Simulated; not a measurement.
# Hg2Cl2, PBE: a self-consistent calculation at fixed positions

Program: an electronic-structure code (development build), plane waves with its own PAW datasets. The cell is a known structure type with other elements put in, at an estimated volume. It was generated, and needn't be a real material.

## Input

Lengths are in Å, energies in eV and positions fractional. Keys for the starting density, mixing and convergence are left out.

```yaml
crystal:
  lattice:
    - [0.0, 4.503962, 0.0]
    - [4.503962, 0.0, 0.0]
    - [2.251981, 2.251981, -5.356582]
  atoms:
    - { symbol: Hg, position: [0.11118, 0.11118, 0.77764] }
    - { symbol: Hg, position: [0.88882, 0.88882, 0.22236] }
    - { symbol: Cl, position: [0.34524, 0.34524, 0.30952] }
    - { symbol: Cl, position: [0.65476, 0.65476, 0.69048] }
kpoints:
  mp_grid: { grid: [4, 4, 4], shift: [0.0, 0.0, 0.0] }
magnetization:
  spin_polarized: false
scf:
  occupations: { method: gaussian, width: 0.054 }
  lower_state_search: "off"
hamiltonian:
  pseudopotentials: { kind: paw }
  xc: pbe
basis:
  ecutwfc: 420
```

## Result

- Free energy: -29787.7809 eV per cell, -7446.9452 eV per atom (its zero depends on the PAW datasets)
- Energy extrapolated to zero smearing: -29787.7809 eV per cell
- Valence electrons: 54
- k-points at the start of the run: 13
- Spin: not polarised

Electrons near each atom are the smooth valence density's integral over a sphere (radii in Å: Hg 1.40, Cl 1.28). The spheres may overlap, only waves up to 11 Å⁻¹ are summed, and the values aren't ionic charges.

| Atom | Electrons |
|---|---|
| Hg 1 | 18.62 |
| Hg 2 | 18.62 |
| Cl 3 | 6.17 |
| Cl 4 | 6.17 |

Long-wave Fourier components of the smooth valence density, as its integral over the cell times exp(-iG·r), in electrons:

| h k l | d, Å | Re | Im |
|---|---|---|---|
| 0 0 1 | 5.357 | 1.80 | 0.00 |
| 0 1 0 | 4.152 | 18.0 | 0.00 |
| 0 1 1 | 4.152 | 18.0 | 0.00 |
| 1 0 0 | 4.152 | 18.0 | 0.00 |
| 1 0 1 | 4.152 | 18.0 | 0.00 |
| 1 1 1 | 3.185 | 33.8 | 0.00 |
| 1 -1 0 | 3.185 | 33.8 | 0.00 |
| 0 1 2 | 2.798 | -5.43 | 0.00 |
| 0 1 -1 | 2.798 | -5.43 | 0.00 |
| 1 0 2 | 2.798 | -5.43 | 0.00 |
| 1 0 -1 | 2.798 | -5.43 | 0.00 |
| 1 1 0 | 2.737 | 1.86 | 0.00 |
| 1 1 2 | 2.737 | 1.86 | 0.00 |
| 1 -1 1 | 2.737 | 1.86 | 0.00 |

This state isn't known to be the ground state.
